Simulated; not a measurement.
# CsCl6Re, PBE0: a self-consistent calculation at fixed positions

Program: an electronic-structure code (development build), plane waves with its own PAW datasets. The cell is a crystal's, with a point defect. It was generated, and needn't be a real material.

## Input

Lengths are in Å, energies in eV and positions fractional. Keys for the starting density, mixing and convergence are left out.

```yaml
crystal:
  lattice:
    - [0.020743, 5.056953, 5.122977]
    - [5.067701, 0.001587, 5.142133]
    - [5.035456, 5.043865, 0.033832]
  atoms:
    - { symbol: Cs, position: [0.812295, 0.712511, 0.68548] }
    - { symbol: Cl, position: [0.780156, 0.211427, 0.235726] }
    - { symbol: Cl, position: [0.223694, 0.741273, 0.24315] }
    - { symbol: Cl, position: [0.243852, 0.763012, 0.788688] }
    - { symbol: Cl, position: [0.801962, 0.232222, 0.747642] }
    - { symbol: Cl, position: [0.207838, 0.239405, 0.794887] }
    - { symbol: Cl, position: [0.757453, 0.806722, 0.204321] }
    - { symbol: Re, position: [0.039123, 0.973112, 0.977637] }
kpoints:
  mp_grid: { grid: [2, 2, 2], shift: [0, 0, 0] }
magnetization:
  spin_polarized: false
scf:
  occupations: { method: fermi_dirac }
hamiltonian:
  pseudopotentials: { kind: paw }
  xc: pbe0
basis:
  ecutwfc: 420
```

## Result

The hybrid ran on the mesh above. Its free energy and density were then corrected to a 3×3×3 mesh, by adding the change that a PBE run showed between the two meshes.

- Free energy: -23029.6419 eV per cell, -2878.7052 eV per atom (its zero depends on the PAW datasets)
- Valence electrons: 66
- k-points at the start of the run: 8
- Spin: not polarised

Electrons near each atom are the smooth valence density's integral over a sphere (radii in Å: Cs 1.40, Cl 1.28, Re 1.40). The spheres may overlap, only waves up to 11 Å⁻¹ are summed, and the values aren't ionic charges.

| Atom | Electrons |
|---|---|
| Cs 1 | 6.71 |
| Cl 2 | 6.23 |
| Cl 3 | 6.31 |
| Cl 4 | 6.49 |
| Cl 5 | 6.25 |
| Cl 6 | 6.30 |
| Cl 7 | 6.27 |
| Re 8 | 13.96 |

Long-wave Fourier components of the smooth valence density, as its integral over the cell times exp(-iG·r), in electrons:

| h k l | d, Å | Re | Im |
|---|---|---|---|
| 1 1 1 | 5.874 | 20.1 | -5.76 |
| 0 1 0 | 5.872 | 15.4 | 7.84 |
| 1 0 0 | 5.842 | 20.5 | 3.07 |
| 0 0 1 | 5.822 | 15.0 | 7.16 |
| 1 1 0 | 5.115 | 17.1 | 0.48 |
| 1 0 1 | 5.050 | 16.6 | -1.18 |
| 0 1 1 | 5.041 | 17.9 | -0.29 |
| 1 2 1 | 3.609 | 5.00 | 6.51 |
| 2 1 1 | 3.599 | 5.68 | -3.79 |
| 0 1 -1 | 3.588 | 5.72 | 1.58 |
| 1 0 -1 | 3.572 | 3.91 | -8.23 |
| 1 -1 0 | 3.572 | 3.91 | -1.47 |
| 1 1 2 | 3.563 | 4.45 | 4.81 |
| 2 2 1 | 3.088 | 9.71 | 3.24 |

This state isn't known to be the ground state.
